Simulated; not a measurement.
# SNd, r2SCAN: a self-consistent calculation at fixed positions

Program: an electronic-structure code (development build), plane waves with its own PAW datasets. The cell is a known structure type with other elements put in, at an estimated volume. It was generated, and needn't be a real material.

## Input

Lengths are in Å, energies in eV and positions fractional. Keys for the starting density, mixing and convergence are left out.

```yaml
crystal:
  lattice:
    - [0.0, 2.858775, 2.858775]
    - [2.858775, 0.0, 2.858775]
    - [2.858775, 2.858775, 0.0]
  atoms:
    - { symbol: S, position: [0.5, 0.5, 0.5] }
    - { symbol: Nd, position: [0.0, 0.0, 0.0] }
kpoints:
  mp_grid: { grid: [5, 5, 5], shift: [0.0, 0.0, 0.0] }
magnetization:
  spin_polarized: false
scf:
  occupations: { method: fermi_dirac }
  lower_state_search: standard
hamiltonian:
  pseudopotentials: { kind: paw }
  xc: r2scan
basis:
  ecutwfc: 500
```

## Result

- Free energy: -8253.1038 eV per cell, -4126.5519 eV per atom (its zero depends on the PAW datasets)
- Energy extrapolated to zero smearing: -8252.9436 eV per cell
- Valence electrons: 20
- k-points at the start of the run: 63 (the crystal's symmetry wasn't imposed)
- Spin: not polarised

Electrons near each atom are the smooth valence density's integral over a sphere (radii in Å: S 1.32, Nd 1.40). The spheres may overlap, only waves up to 11 Å⁻¹ are summed, and the values aren't ionic charges.

| Atom | Electrons |
|---|---|
| S 1 | 5.50 |
| Nd 2 | 11.57 |

Long-wave Fourier components of the smooth valence density, as its integral over the cell times exp(-iG·r), in electrons:

| h k l | d, Å | Re | Im |
|---|---|---|---|
| 0 0 1 | 3.301 | 4.22 | 0.00 |
| 0 1 0 | 3.301 | 4.24 | 0.00 |
| 1 0 0 | 3.301 | 4.22 | 0.00 |
| 1 1 1 | 3.301 | 4.22 | 0.00 |
| 0 1 1 | 2.859 | 8.61 | 0.00 |
| 1 0 1 | 2.859 | 8.61 | 0.00 |
| 1 1 0 | 2.859 | 8.61 | 0.00 |
| 0 1 -1 | 2.022 | 4.10 | 0.00 |
| 1 0 -1 | 2.022 | 4.11 | 0.00 |
| 1 1 2 | 2.022 | 4.11 | 0.00 |
| 1 2 1 | 2.022 | 4.10 | 0.00 |
| 1 -1 0 | 2.022 | 4.10 | 0.00 |
| 2 1 1 | 2.022 | 4.11 | 0.00 |
| 0 1 2 | 1.724 | 1.79 | 0.00 |

This state isn't known to be the ground state.
